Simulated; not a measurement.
# Pb2CoTeO6, r2SCAN0: a self-consistent calculation at fixed positions

Program: an electronic-structure code (development build), plane waves with its own PAW datasets. The cell is strained, with displaced atoms. It was generated, and needn't be a real material.

## Input

Lengths are in Å, energies in eV and positions fractional. Keys for the starting density, mixing and convergence are left out.

```yaml
crystal:
  lattice:
    - [-2.889119, 2.791236, 4.196613]
    - [2.721952, -2.826348, 4.103207]
    - [2.894608, 2.831837, -4.221448]
  atoms:
    - { symbol: Pb, position: [0.264105, 0.764896, 0.52185] }
    - { symbol: Pb, position: [0.755972, 0.251436, 0.507636] }
    - { symbol: Co, position: [0.039919, 0.02314, 0.034399] }
    - { symbol: Te, position: [0.509093, 0.50874, 0.011861] }
    - { symbol: O, position: [0.282689, 0.25132, 0.546218] }
    - { symbol: O, position: [0.250211, 0.73465, 0.997563] }
    - { symbol: O, position: [0.718907, 0.727778, 0.462962] }
    - { symbol: O, position: [0.730649, 0.271744, 0.992176] }
    - { symbol: O, position: [0.242702, 0.238766, 0.975643] }
    - { symbol: O, position: [0.723287, 0.733324, 0.006532] }
kpoints:
  mp_grid: { grid: [2, 2, 3], shift: [0, 0, 0] }
magnetization:
  spin_polarized: false
scf:
  occupations: { method: gaussian, width: 0.0739 }
hamiltonian:
  pseudopotentials: { kind: paw }
  xc: r2scan0
total_charge: -1
basis:
  ecutwfc: 500
```

## Result

The hybrid ran on the mesh above. Its free energy and density were then corrected to a 4×4×5 mesh, by adding the change that an r2SCAN run showed between the two meshes.

- Free energy: -39349.5005 eV per cell, -3934.9500 eV per atom (its zero depends on the PAW datasets)
- Valence electrons: 98
- k-points at the start of the run: 8
- Spin: not polarised

Electrons near each atom are the smooth valence density's integral over a sphere (radii in Å: Pb 1.40, Co 1.39, Te 1.40, O 0.95). The spheres may overlap, only waves up to 11 Å⁻¹ are summed, and the values aren't ionic charges.

| Atom | Electrons |
|---|---|
| Pb 1 | 11.75 |
| Pb 2 | 11.76 |
| Co 3 | 16.67 |
| Te 4 | 16.00 |
| O 5 | 5.86 |
| O 6 | 5.82 |
| O 7 | 5.87 |
| O 8 | 5.87 |
| O 9 | 5.74 |
| O 10 | 5.83 |

Long-wave Fourier components of the smooth valence density, as its integral over the cell times exp(-iG·r), in electrons:

| h k l | d, Å | Re | Im |
|---|---|---|---|
| 1 0 -1 | 4.740 | -0.60 | -0.86 |
| 0 1 -1 | 4.673 | -1.99 | 0.65 |
| 1 0 0 | 4.636 | -1.75 | -3.09 |
| 0 1 0 | 4.562 | 1.21 | -1.60 |
| 1 1 -1 | 4.147 | 17.0 | -2.98 |
| 0 0 1 | 3.976 | 17.0 | -0.94 |
| 1 -1 0 | 3.969 | 17.0 | -2.65 |
| 1 1 -2 | 2.922 | 27.5 | -0.16 |
| 2 0 -1 | 2.901 | 26.5 | -6.34 |
| 0 2 -1 | 2.835 | 26.5 | -0.37 |
| 1 1 0 | 2.821 | 25.4 | -9.07 |
| 1 -1 1 | 2.812 | 26.2 | -5.50 |
| 1 -1 -1 | 2.807 | 25.9 | 2.70 |
| 2 1 -2 | 2.522 | 5.74 | -1.87 |

This state isn't known to be the ground state.
